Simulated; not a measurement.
# NAsCOH6, r2SCAN50: a self-consistent calculation at fixed positions

Program: an electronic-structure code (development build), plane waves with its own PAW datasets. The system is an isolated atom, molecule or cluster in a periodic box.

## Input

Lengths are in Å, energies in eV and positions fractional. Keys for the starting density, mixing and convergence are left out.

```yaml
crystal:
  lattice:
    - [13.540424, 0.0, 0.0]
    - [0.0, 12.298685, 0.0]
    - [0.0, 0.0, 11.573882]
  atoms:
    - { symbol: "N", position: [0.40277729, 0.515586347, 0.455034738] }
    - { symbol: As, position: [0.485867351, 0.506693382, 0.590945698] }
    - { symbol: C, position: [0.606217826, 0.470707012, 0.501162384] }
    - { symbol: O, position: [0.592116368, 0.369385955, 0.440857823] }
    - { symbol: H, position: [0.335457903, 0.505885155, 0.470158588] }
    - { symbol: H, position: [0.425043319, 0.468481457, 0.398166736] }
    - { symbol: H, position: [0.512433536, 0.630672531, 0.607543764] }
    - { symbol: H, position: [0.625972163, 0.52993739, 0.444185347] }
    - { symbol: H, position: [0.664542097, 0.470871787, 0.574602495] }
    - { symbol: H, position: [0.641975713, 0.369327469, 0.392456236] }
kpoints:
  mp_grid: { grid: [1, 1, 1], shift: [0, 0, 0] }
magnetization:
  spin_polarized: false
scf:
  occupations: { method: gaussian, width: 0.1782 }
hamiltonian:
  pseudopotentials: { kind: paw }
  xc: r2scan50
basis:
  ecutwfc: 500
```

## Result

- Free energy: -6160.6647 eV per cell, -616.0665 eV per atom (its zero depends on the PAW datasets)
- Valence electrons: 36
- k-points at the start of the run: 1
- Spin: not polarised

Electrons near each atom are the smooth valence density's integral over a sphere (radii in Å: N 1.02, As 1.40, C 1.06, O 0.95, H 0.66). The spheres may overlap, only waves up to 11 Å⁻¹ are summed, and the values aren't ionic charges.

| Atom | Electrons |
|---|---|
| N 1 | 5.50 |
| As 2 | 14.41 |
| C 3 | 4.58 |
| O 4 | 6.08 |
| H 5 | 1.13 |
| H 6 | 1.15 |
| H 7 | 0.68 |
| H 8 | 0.99 |
| H 9 | 0.81 |
| H 10 | 1.34 |

Long-wave Fourier components of the smooth valence density, as its integral over the cell times exp(-iG·r), in electrons:

| h k l | d, Å | Re | Im |
|---|---|---|---|
| 1 0 0 | 13.540 | -30.9 | 2.48 |
| 0 1 0 | 12.299 | -32.3 | -4.06 |
| 0 0 1 | 11.574 | -31.2 | 3.76 |
| 1 1 0 | 9.104 | 31.3 | 1.88 |
| 1 -1 0 | 9.104 | 24.3 | -4.12 |
| 1 0 1 | 8.798 | 27.4 | -6.79 |
| 1 0 -1 | 8.798 | 25.8 | 2.04 |
| 0 1 1 | 8.429 | 25.6 | -0.53 |
| 0 1 -1 | 8.429 | 30.4 | 8.07 |
| 1 1 1 | 7.155 | -25.4 | 2.02 |
| 1 1 -1 | 7.155 | -28.9 | -5.36 |
| 1 -1 1 | 7.155 | -23.2 | 9.83 |
| 1 -1 -1 | 7.155 | -18.3 | -1.88 |
| 2 0 0 | 6.770 | 18.8 | -2.91 |

This state isn't known to be the ground state.
